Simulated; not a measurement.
# O4Zr2, a composed functional: a self-consistent calculation at fixed positions

Program: an electronic-structure code (development build), plane waves with its own PAW datasets. The cell is strained, with displaced atoms. It was generated, and needn't be a real material.

## Input

Lengths are in Å, energies in eV and positions fractional. Keys for the starting density, mixing and convergence are left out.

```yaml
crystal:
  lattice:
    - [3.5806911, 0.00429358, 0.00124516]
    - [0.00429358, 3.57894804, 0.00060739]
    - [0.00179645, 0.00087631, 5.1635441]
  atoms:
    - { symbol: O, position: [0.00226145, 0.50401876, 0.0362445] }
    - { symbol: O, position: [0.00036601, 0.49637837, 0.56859463] }
    - { symbol: O, position: [0.50874565, 0.00314193, 0.47147444] }
    - { symbol: O, position: [0.49258535, 0.9995675, 0.95797548] }
    - { symbol: Zr, position: [0.01859281, 0.00691244, 0.00837146] }
    - { symbol: Zr, position: [0.5027525, 0.49098847, 0.48927359] }
kpoints:
  mp_grid: { grid: [5, 5, 4], shift: [0.5, 0.5, 0.0] }
magnetization:
  spin_polarized: false
scf:
  occupations: { method: fermi_dirac }
  lower_state_search: "off"
hamiltonian:
  pseudopotentials: { kind: paw }
  xc: { exchange: { slater: 0.63, rpbe: 0.37 }, correlation: pbe }
basis:
  ecutwfc: 420
```

## Result

- Free energy: -10404.9105 eV per cell, -1734.1517 eV per atom (its zero depends on the PAW datasets)
- Energy extrapolated to zero smearing: -10404.9105 eV per cell
- Valence electrons: 48
- k-points at the start of the run: 51
- Spin: not polarised

Electrons near each atom are the smooth valence density's integral over a sphere (radii in Å: O 0.95, Zr 1.40). The spheres may overlap, only waves up to 11 Å⁻¹ are summed, and the values aren't ionic charges.

| Atom | Electrons |
|---|---|
| O 1 | 6.01 |
| O 2 | 5.94 |
| O 3 | 6.03 |
| O 4 | 6.01 |
| Zr 5 | 12.20 |
| Zr 6 | 12.01 |

Long-wave Fourier components of the smooth valence density, as its integral over the cell times exp(-iG·r), in electrons:

| h k l | d, Å | Re | Im |
|---|---|---|---|
| 0 0 1 | 5.163 | 0.29 | 0.44 |
| 1 0 0 | 3.581 | -0.03 | -0.75 |
| 0 1 0 | 3.579 | 0.03 | -0.78 |
| 1 0 1 | 2.943 | 12.0 | -0.71 |
| 0 1 1 | 2.942 | 11.2 | -0.01 |
| 1 0 -1 | 2.942 | 11.9 | -1.86 |
| 0 1 -1 | 2.941 | 11.2 | 0.77 |
| 0 0 2 | 2.582 | 23.9 | -1.26 |
| 1 1 0 | 2.534 | -6.56 | -0.40 |
| 1 -1 0 | 2.528 | -6.52 | -0.69 |
| 1 1 1 | 2.276 | -0.07 | -2.50 |
| 1 1 -1 | 2.274 | -0.35 | 0.40 |
| 1 -1 1 | 2.271 | -0.17 | -1.84 |
| 1 -1 -1 | 2.271 | -0.14 | 1.05 |

This state isn't known to be the ground state.
